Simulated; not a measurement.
# Rh5Sr2B4, a composed functional: a self-consistent calculation at fixed positions

Program: an electronic-structure code (development build), plane waves with its own PAW datasets. The cell is strained, with displaced atoms. It was generated, and needn't be a real material.

## Input

Lengths are in Å, energies in eV and positions fractional. Keys for the starting density, mixing and convergence are left out.

```yaml
crystal:
  lattice:
    - [-5.759099, 0.090611, 0.064107]
    - [2.812253, -0.062178, 5.995963]
    - [2.797677, 4.905613, -0.046576]
  atoms:
    - { symbol: Rh, position: [0.250013, 0.504232, 0.487025] }
    - { symbol: Rh, position: [0.768571, 0.505365, 0.519631] }
    - { symbol: Rh, position: [0.017471, 0.00541, 0.512104] }
    - { symbol: Rh, position: [0.508652, 0.996421, 0.508237] }
    - { symbol: Rh, position: [0.484225, 0.002863, 0.997064] }
    - { symbol: Sr, position: [0.175425, 0.270952, 0.038973] }
    - { symbol: Sr, position: [0.875531, 0.706162, 0.030838] }
    - { symbol: B, position: [0.491645, 0.284592, 0.677145] }
    - { symbol: B, position: [0.796117, 0.264689, 0.325884] }
    - { symbol: B, position: [0.528769, 0.741941, 0.316456] }
    - { symbol: B, position: [0.186413, 0.718154, 0.641408] }
kpoints:
  mp_grid: { grid: [4, 3, 4], shift: [0.0, 0.5, 0.5] }
magnetization:
  spin_polarized: false
scf:
  occupations: { method: fermi_dirac, width: 0.0497 }
  lower_state_search: "off"
hamiltonian:
  pseudopotentials: { kind: paw }
  xc:
    exchange: { pbe: { weight: 1.0, kappa: 0.647, mu: 0.1405 } }
    correlation: { pbe: { weight: 1.0, beta: 0.0549 } }
basis:
  ecutwfc: 420
```

## Result

- Free energy: -39345.2093 eV per cell, -3576.8372 eV per atom (its zero depends on the PAW datasets)
- Energy extrapolated to zero smearing: -39345.1877 eV per cell
- Valence electrons: 117
- k-points at the start of the run: 24
- Spin: not polarised

Electrons near each atom are the smooth valence density's integral over a sphere (radii in Å: Rh 1.40, Sr 1.40, B 1.15). The spheres may overlap, only waves up to 11 Å⁻¹ are summed, and the values aren't ionic charges.

| Atom | Electrons |
|---|---|
| Rh 1 | 16.57 |
| Rh 2 | 16.57 |
| Rh 3 | 16.23 |
| Rh 4 | 16.31 |
| Rh 5 | 16.30 |
| Sr 6 | 8.12 |
| Sr 7 | 8.12 |
| B 8 | 2.73 |
| B 9 | 2.69 |
| B 10 | 2.69 |
| B 11 | 2.89 |

Long-wave Fourier components of the smooth valence density, as its integral over the cell times exp(-iG·r), in electrons:

| h k l | d, Å | Re | Im |
|---|---|---|---|
| 0 1 0 | 6.027 | 10.5 | 0.25 |
| 0 0 1 | 4.949 | -32.6 | -0.77 |
| 1 0 0 | 4.683 | -7.06 | -3.21 |
| 1 -1 0 | 4.628 | -9.42 | -3.69 |
| 1 0 -1 | 4.581 | -7.02 | -0.15 |
| 1 -1 -1 | 4.510 | -8.69 | -1.96 |
| 0 1 -1 | 3.837 | 10.8 | -2.63 |
| 0 1 1 | 3.813 | 10.7 | 0.21 |
| 1 1 0 | 3.169 | -19.0 | -0.96 |
| 1 1 -1 | 3.143 | -18.4 | -1.26 |
| 1 -2 0 | 3.119 | -15.2 | 1.94 |
| 1 -2 -1 | 3.075 | -15.8 | -1.86 |
| 0 2 0 | 3.013 | 39.9 | -3.03 |
| 2 -1 -1 | 2.878 | -17.6 | 3.54 |

This state isn't known to be the ground state.
